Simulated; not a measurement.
# Si4Ir4Tb2, PBE: a self-consistent calculation at fixed positions

Program: an electronic-structure code (development build), plane waves with its own PAW datasets. The cell is a crystal's, with a point defect. It was generated, and needn't be a real material.

## Input

Lengths are in Å, energies in eV and positions fractional. Keys for the starting density, mixing and convergence are left out.

```yaml
crystal:
  lattice:
    - [-2.079968, 2.070245, 4.968166]
    - [4.144434, -0.003894, -0.004718]
    - [-0.007789, 8.082269, 0.077599]
  atoms:
    - { symbol: Si, position: [0.748658, 0.365489, 0.307824] }
    - { symbol: Ir, position: [0.736687, 0.367178, 0.812648] }
    - { symbol: Si, position: [0.264022, 0.622248, 0.188785] }
    - { symbol: Si, position: [0.272164, 0.622844, 0.679966] }
    - { symbol: Si, position: [0.501574, 0.255826, 0.617792] }
    - { symbol: Ir, position: [0.501083, 0.242108, 0.130659] }
    - { symbol: Ir, position: [0.492344, 0.739095, 0.88426] }
    - { symbol: Ir, position: [0.497972, 0.741879, 0.373438] }
    - { symbol: Tb, position: [0.00984, 0.009707, 0.985647] }
    - { symbol: Tb, position: [0.977256, 0.001531, 0.51081] }
kpoints:
  mp_grid: { grid: [4, 5, 3], shift: [0.0, 0.0, 0.5] }
magnetization:
  spin_polarized: false
scf:
  occupations: { method: fermi_dirac }
  lower_state_search: "off"
hamiltonian:
  pseudopotentials: { kind: paw }
  xc: pbe
basis:
  ecutwfc: 420
```

## Result

- Free energy: -70167.3105 eV per cell, -7016.7310 eV per atom (its zero depends on the PAW datasets)
- Energy extrapolated to zero smearing: -70166.4681 eV per cell
- Valence electrons: 122
- k-points at the start of the run: 31
- Spin: not polarised

Electrons near each atom are the smooth valence density's integral over a sphere (radii in Å: Si 1.40, Ir 1.40, Tb 1.40). The spheres may overlap, only waves up to 11 Å⁻¹ are summed, and the values aren't ionic charges.

| Atom | Electrons |
|---|---|
| Si 1 | 4.03 |
| Ir 2 | 16.53 |
| Si 3 | 4.24 |
| Si 4 | 4.01 |
| Si 5 | 3.84 |
| Ir 6 | 16.43 |
| Ir 7 | 16.50 |
| Ir 8 | 16.39 |
| Tb 9 | 16.89 |
| Tb 10 | 16.91 |

Long-wave Fourier components of the smooth valence density, as the integral over the cell of the density times exp(-iG·r), in electrons:

| h k l | d, Å | Re | Im |
|---|---|---|---|
| 0 0 1 | 7.431 | 13.4 | 4.01 |
| 1 0 1 | 5.158 | -18.8 | 11.6 |
| 1 0 0 | 4.946 | -15.0 | 11.8 |
| 1 -1 0 | 3.826 | 15.4 | 5.25 |
| 0 1 0 | 3.819 | 14.4 | 1.51 |
| 1 0 2 | 3.766 | 16.2 | -16.3 |
| 0 0 2 | 3.716 | 14.9 | 17.7 |
| 1 -1 1 | 3.635 | -3.23 | -14.8 |
| 0 1 1 | 3.627 | -2.23 | -14.4 |
| 1 0 -1 | 3.527 | 1.48 | -8.15 |
| 1 -1 -1 | 3.208 | -2.68 | -6.87 |
| 0 1 -1 | 3.206 | -2.27 | -4.75 |
| 1 -1 2 | 2.896 | 5.21 | 5.04 |
| 0 1 2 | 2.890 | 5.03 | 0.41 |

This state isn't known to be the ground state. Spin polarisation was switched off, and a magnetic state may lie much lower.
